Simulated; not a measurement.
# Au2Hg2Cl8Cu, r2SCAN: a self-consistent calculation at fixed positions

Program: an electronic-structure code (development build), plane waves with its own PAW datasets. The cell is a crystal's, with a point defect. It was generated, and needn't be a real material.

## Input

Lengths are in Å, energies in eV and positions fractional. Keys for the starting density, mixing and convergence are left out.

```yaml
crystal:
  lattice:
    - [-0.034994, 6.022558, 0.102243]
    - [6.321066, -3.04822, 0.062004]
    - [1.904485, -0.178337, -9.359616]
  atoms:
    - { symbol: Au, position: [0.001268, 0.461912, 0.505535] }
    - { symbol: Au, position: [0.522774, 0.47108, 0.011491] }
    - { symbol: Hg, position: [0.233877, 0.008052, 0.788953] }
    - { symbol: Hg, position: [0.763829, 0.004806, 0.277188] }
    - { symbol: Cl, position: [0.817543, 0.103331, 0.585388] }
    - { symbol: Cl, position: [0.682539, 0.865483, 0.914801] }
    - { symbol: Cl, position: [0.216281, 0.866124, 0.441861] }
    - { symbol: Cl, position: [0.342593, 0.111149, 0.066836] }
    - { symbol: Cl, position: [0.77786, 0.531876, 0.660122] }
    - { symbol: Cl, position: [0.131759, 0.460224, 0.845939] }
    - { symbol: Cl, position: [0.241939, 0.459689, 0.341063] }
    - { symbol: Cl, position: [0.837431, 0.559698, 0.122143] }
    - { symbol: Cu, position: [0.479602, 0.764498, 0.599101] }
kpoints:
  mp_grid: { grid: [4, 3, 2], shift: [0.5, 0.5, 0.0] }
magnetization:
  spin_polarized: false
scf:
  occupations: { method: fermi_dirac, width: 0.0686 }
  lower_state_search: "off"
hamiltonian:
  pseudopotentials: { kind: paw }
  xc: r2scan
total_charge: 1
basis:
  ecutwfc: 500
```

## Result

- Free energy: -69288.3864 eV per cell, -5329.8759 eV per atom (its zero depends on the PAW datasets)
- Energy extrapolated to zero smearing: -69288.3298 eV per cell
- Valence electrons: 152
- k-points at the start of the run: 12
- Spin: not polarised

Electrons near each atom are the smooth valence density's integral over a sphere (radii in Å: Au 1.40, Hg 1.40, Cl 1.28, Cu 1.40). The spheres may overlap, only waves up to 11 Å⁻¹ are summed, and the values aren't ionic charges.

| Atom | Electrons |
|---|---|
| Au 1 | 18.02 |
| Au 2 | 18.02 |
| Hg 3 | 18.25 |
| Hg 4 | 18.31 |
| Cl 5 | 6.27 |
| Cl 6 | 6.06 |
| Cl 7 | 6.12 |
| Cl 8 | 6.18 |
| Cl 9 | 6.20 |
| Cl 10 | 6.05 |
| Cl 11 | 6.26 |
| Cl 12 | 6.45 |
| Cu 13 | 18.03 |

Long-wave Fourier components of the smooth valence density, as its integral over the cell times exp(-iG·r), in electrons:

| h k l | d, Å | Re | Im |
|---|---|---|---|
| 0 0 1 | 9.388 | -12.2 | 12.2 |
| 0 1 0 | 6.199 | -1.48 | 11.0 |
| 0 1 1 | 5.668 | -11.1 | -11.7 |
| 1 -1 0 | 5.425 | -4.59 | 15.6 |
| 1 0 0 | 5.405 | -7.49 | 0.65 |
| 1 -1 -1 | 4.941 | 22.3 | -27.8 |
| 0 1 -1 | 4.789 | 8.08 | -13.9 |
| 1 0 1 | 4.784 | 1.40 | -6.09 |
| 0 0 2 | 4.694 | 12.3 | -6.65 |
| 1 0 -1 | 4.590 | -42.0 | 4.80 |
| 1 -1 1 | 4.487 | 49.0 | -33.0 |
| 0 1 2 | 4.120 | -31.9 | 14.7 |
| 1 -1 -2 | 3.762 | -4.28 | -3.63 |
| 1 0 2 | 3.631 | 5.49 | 15.7 |

This state isn't known to be the ground state.
